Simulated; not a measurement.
# Ge2Au2GaY, r2SCAN: a self-consistent calculation at fixed positions

Program: an electronic-structure code (development build), plane waves with its own PAW datasets. The cell is a crystal's, with a point defect. It was generated, and needn't be a real material.

## Input

Lengths are in Å, energies in eV and positions fractional. Keys for the starting density, mixing and convergence are left out.

```yaml
crystal:
  lattice:
    - [2.029296, 3.554309, -0.051619]
    - [-2.07752, 3.582151, -0.05256]
    - [0.00156, -0.099682, 6.931022]
  atoms:
    - { symbol: Ge, position: [0.330342, 0.311318, 0.821492] }
    - { symbol: Ge, position: [0.731396, 0.623036, 0.344236] }
    - { symbol: Au, position: [0.305826, 0.345177, 0.240966] }
    - { symbol: Au, position: [0.699888, 0.624254, 0.729274] }
    - { symbol: Ga, position: [0.963448, 0.99443, 0.039684] }
    - { symbol: "Y", position: [0.962887, 0.024905, 0.546015] }
kpoints:
  mp_grid: { grid: [5, 5, 3], shift: [0.5, 0.5, 0.5] }
magnetization:
  spin_polarized: false
scf:
  occupations: { method: cold, width: 0.0823 }
  lower_state_search: "off"
hamiltonian:
  pseudopotentials: { kind: paw }
  xc: r2scan
basis:
  ecutwfc: 500
```

## Result

- Free energy: -42581.9914 eV per cell, -7096.9986 eV per atom (its zero depends on the PAW datasets)
- Energy extrapolated to zero smearing: -42581.9901 eV per cell
- Valence electrons: 90
- k-points at the start of the run: 38
- Spin: not polarised

Electrons near each atom are the smooth valence density's integral over a sphere (radii in Å: Ge 1.40, Au 1.40, Ga 1.40, Y 1.40). The spheres may overlap, only waves up to 11 Å⁻¹ are summed, and the values aren't ionic charges.

| Atom | Electrons |
|---|---|
| Ge 1 | 13.40 |
| Ge 2 | 13.72 |
| Au 3 | 18.29 |
| Au 4 | 18.50 |
| Ga 5 | 11.95 |
| Y 6 | 9.35 |

Long-wave Fourier components of the smooth valence density, as its integral over the cell times exp(-iG·r), in electrons:

| h k l | d, Å | Re | Im |
|---|---|---|---|
| 0 0 1 | 6.929 | -0.23 | 0.50 |
| 0 1 0 | 3.580 | -12.5 | -4.70 |
| 1 1 0 | 3.567 | -11.1 | 1.79 |
| 1 0 0 | 3.538 | 0.65 | 5.13 |
| 0 0 2 | 3.464 | -22.4 | 4.98 |
| 1 1 -1 | 3.209 | -3.49 | 11.4 |
| 0 1 -1 | 3.200 | 11.2 | -8.58 |
| 1 0 -1 | 3.170 | 9.24 | -7.12 |
| 0 1 1 | 3.162 | 2.70 | -8.36 |
| 1 1 1 | 3.135 | 12.1 | 12.1 |
| 1 0 1 | 3.133 | -4.32 | -14.3 |
| 1 1 -2 | 2.522 | 24.9 | 14.5 |
| 0 1 -2 | 2.508 | 25.7 | 15.9 |
| 1 0 -2 | 2.493 | 18.7 | 13.2 |

This state isn't known to be the ground state.
